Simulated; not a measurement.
# LaO6Sr2Re, a composed functional +U: a self-consistent calculation at fixed positions

Program: an electronic-structure code (development build), plane waves with its own PAW datasets. The cell is a known structure type with other elements put in, at an estimated volume. It was generated, and needn't be a real material.

## Input

Lengths are in Å, energies in eV and positions fractional. Keys for the starting density, mixing and convergence are left out.

```yaml
crystal:
  lattice:
    - [0.0, 4.158136, 4.158136]
    - [4.158136, 0.0, 4.158136]
    - [4.158136, 4.158136, 0.0]
  atoms:
    - { symbol: La, position: [0.5, 0.5, 0.5] }
    - { symbol: O, position: [0.75, 0.25, 0.25] }
    - { symbol: O, position: [0.25, 0.75, 0.25] }
    - { symbol: O, position: [0.25, 0.75, 0.75] }
    - { symbol: O, position: [0.75, 0.25, 0.75] }
    - { symbol: O, position: [0.25, 0.25, 0.75] }
    - { symbol: O, position: [0.75, 0.75, 0.25] }
    - { symbol: Sr, position: [0.25, 0.25, 0.25] }
    - { symbol: Sr, position: [0.75, 0.75, 0.75] }
    - { symbol: Re, position: [0.0, 0.0, 0.0], spin: 2.0 }
kpoints:
  mp_grid: { grid: [4, 4, 4], shift: [0.0, 0.0, 0.0] }
magnetization:
  spin_polarized: true
scf:
  occupations: { method: fermi_dirac }
hamiltonian:
  pseudopotentials: { kind: paw }
  xc: { exchange: r2scan, correlation: pbesol }
  hubbard:
    sites: [{ species: Re, l: d, u_eff: 3.5 }]
    projectors: all-electron-ortho-atomic
basis:
  ecutwfc: 500
```

## Result

- Free energy: -27715.8903 eV per cell, -2771.5890 eV per atom (its zero depends on the PAW datasets)
- Energy extrapolated to zero smearing: -27715.8253 eV per cell
- Valence electrons: 82
- k-points at the start of the run: 8
- Spin: collinear
- Total spin moment of the cell: about 2.1 μB

Electrons near each atom are the smooth valence density's integral over a sphere (radii in Å: La 1.40, O 0.95, Sr 1.40, Re 1.40). The spheres may overlap, only waves up to 11 Å⁻¹ are summed, and the values aren't ionic charges. The spin moments are the program's own, from other spheres that don't overlap.

| Atom | Electrons | Spin moment, μB |
|---|---|---|
| La 1 | 9.29 | -0.03 |
| O 2 | 5.78 | -0.04 |
| O 3 | 5.78 | -0.04 |
| O 4 | 5.78 | -0.04 |
| O 5 | 5.78 | -0.04 |
| O 6 | 5.78 | -0.04 |
| O 7 | 5.78 | -0.04 |
| Sr 8 | 7.93 | 0.00 |
| Sr 9 | 7.93 | 0.00 |
| Re 10 | 13.62 | 1.41 |

Eigenvalues of the Hubbard occupation matrices (spin up; spin down):

- Re 10 5d: 0.45 0.45 0.88 0.88 0.88; 0.17 0.17 0.17 0.38 0.38

Long-wave Fourier components of the smooth valence density, as its integral over the cell times exp(-iG·r), in electrons:

| h k l | d, Å | Re | Im |
|---|---|---|---|
| 0 0 1 | 4.801 | 4.08 | 0.00 |
| 0 1 0 | 4.801 | 4.08 | 0.00 |
| 1 0 0 | 4.801 | 4.08 | 0.00 |
| 1 1 1 | 4.801 | 4.08 | 0.00 |
| 0 1 1 | 4.158 | 14.9 | 0.00 |
| 1 0 1 | 4.158 | 14.9 | 0.00 |
| 1 1 0 | 4.158 | 14.9 | 0.00 |
| 0 1 -1 | 2.940 | 11.9 | 0.00 |
| 1 0 -1 | 2.940 | 11.9 | 0.00 |
| 1 1 2 | 2.940 | 11.9 | 0.00 |
| 1 2 1 | 2.940 | 11.9 | 0.00 |
| 1 -1 0 | 2.940 | 11.9 | 0.00 |
| 2 1 1 | 2.940 | 11.9 | 0.00 |
| 0 1 2 | 2.507 | 3.62 | 0.00 |

A later search on this cell and these settings reached a state 7.3 meV per atom lower, so the state above isn't the ground state.
